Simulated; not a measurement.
# MnKCs2F6, a composed functional: a self-consistent calculation at fixed positions

Program: an electronic-structure code (development build), plane waves with its own PAW datasets. The cell matches entry 1522258 of the Crystallography Open Database, at 1.035 times its volume per atom.

## Input

Lengths are in Å, energies in eV and positions fractional. Keys for the starting density, mixing and convergence are left out.

```yaml
crystal:
  lattice:
    - [0.0, 4.58516, 4.58516]
    - [4.58516, 0.0, 4.58516]
    - [4.58516, 4.58516, 0.0]
  atoms:
    - { symbol: Mn, position: [0.0, 0.0, 0.0] }
    - { symbol: K, position: [0.5, 0.5, 0.5] }
    - { symbol: Cs, position: [0.25, 0.25, 0.25] }
    - { symbol: Cs, position: [0.75, 0.75, 0.75] }
    - { symbol: F, position: [0.213, 0.213, 0.787] }
    - { symbol: F, position: [0.787, 0.787, 0.213] }
    - { symbol: F, position: [0.787, 0.213, 0.213] }
    - { symbol: F, position: [0.213, 0.787, 0.787] }
    - { symbol: F, position: [0.213, 0.787, 0.213] }
    - { symbol: F, position: [0.787, 0.213, 0.787] }
kpoints:
  mp_grid: { grid: [4, 4, 4], shift: [0.0, 0.0, 0.0] }
magnetization:
  spin_polarized: false
scf:
  occupations: { method: fermi_dirac }
  lower_state_search: "off"
hamiltonian:
  pseudopotentials: { kind: paw }
  xc:
    exchange: { pbe: { weight: 1.0, kappa: 0.639, mu: 0.2055 } }
    correlation: pbe
total_charge: 1
basis:
  ecutwfc: 420
```

## Result

- Free energy: -21581.3905 eV per cell, -2158.1391 eV per atom (its zero depends on the PAW datasets)
- Energy extrapolated to zero smearing: -21581.1841 eV per cell
- Valence electrons: 83
- k-points at the start of the run: 8
- Spin: not polarised

Electrons near each atom are the smooth valence density's integral over a sphere (radii in Å: Mn 1.40, K 1.40, Cs 1.40, F 0.96). The spheres may overlap, only waves up to 11 Å⁻¹ are summed, and the values aren't ionic charges.

| Atom | Electrons |
|---|---|
| Mn 1 | 14.89 |
| K 2 | 7.84 |
| Cs 3 | 6.65 |
| Cs 4 | 6.65 |
| F 5 | 6.62 |
| F 6 | 6.62 |
| F 7 | 6.62 |
| F 8 | 6.62 |
| F 9 | 6.62 |
| F 10 | 6.62 |

Long-wave Fourier components of the smooth valence density, as its integral over the cell times exp(-iG·r), in electrons:

| h k l | d, Å | Re | Im |
|---|---|---|---|
| 0 0 1 | 5.295 | 14.7 | 0.00 |
| 0 1 0 | 5.295 | 14.7 | 0.00 |
| 1 0 0 | 5.295 | 14.7 | 0.00 |
| 1 1 1 | 5.295 | 14.7 | 0.00 |
| 0 1 1 | 4.585 | 22.2 | 0.00 |
| 1 0 1 | 4.585 | 22.2 | 0.00 |
| 1 1 0 | 4.585 | 22.2 | 0.00 |
| 1 2 1 | 3.242 | 13.9 | 0.00 |
| 2 1 1 | 3.242 | 13.9 | 0.00 |
| 0 1 -1 | 3.242 | 13.9 | 0.00 |
| 1 0 -1 | 3.242 | 13.9 | 0.00 |
| 1 1 2 | 3.242 | 13.9 | 0.00 |
| 1 -1 0 | 3.242 | 13.9 | 0.00 |
| 0 1 2 | 2.765 | 3.00 | 0.00 |

This state isn't known to be the ground state.
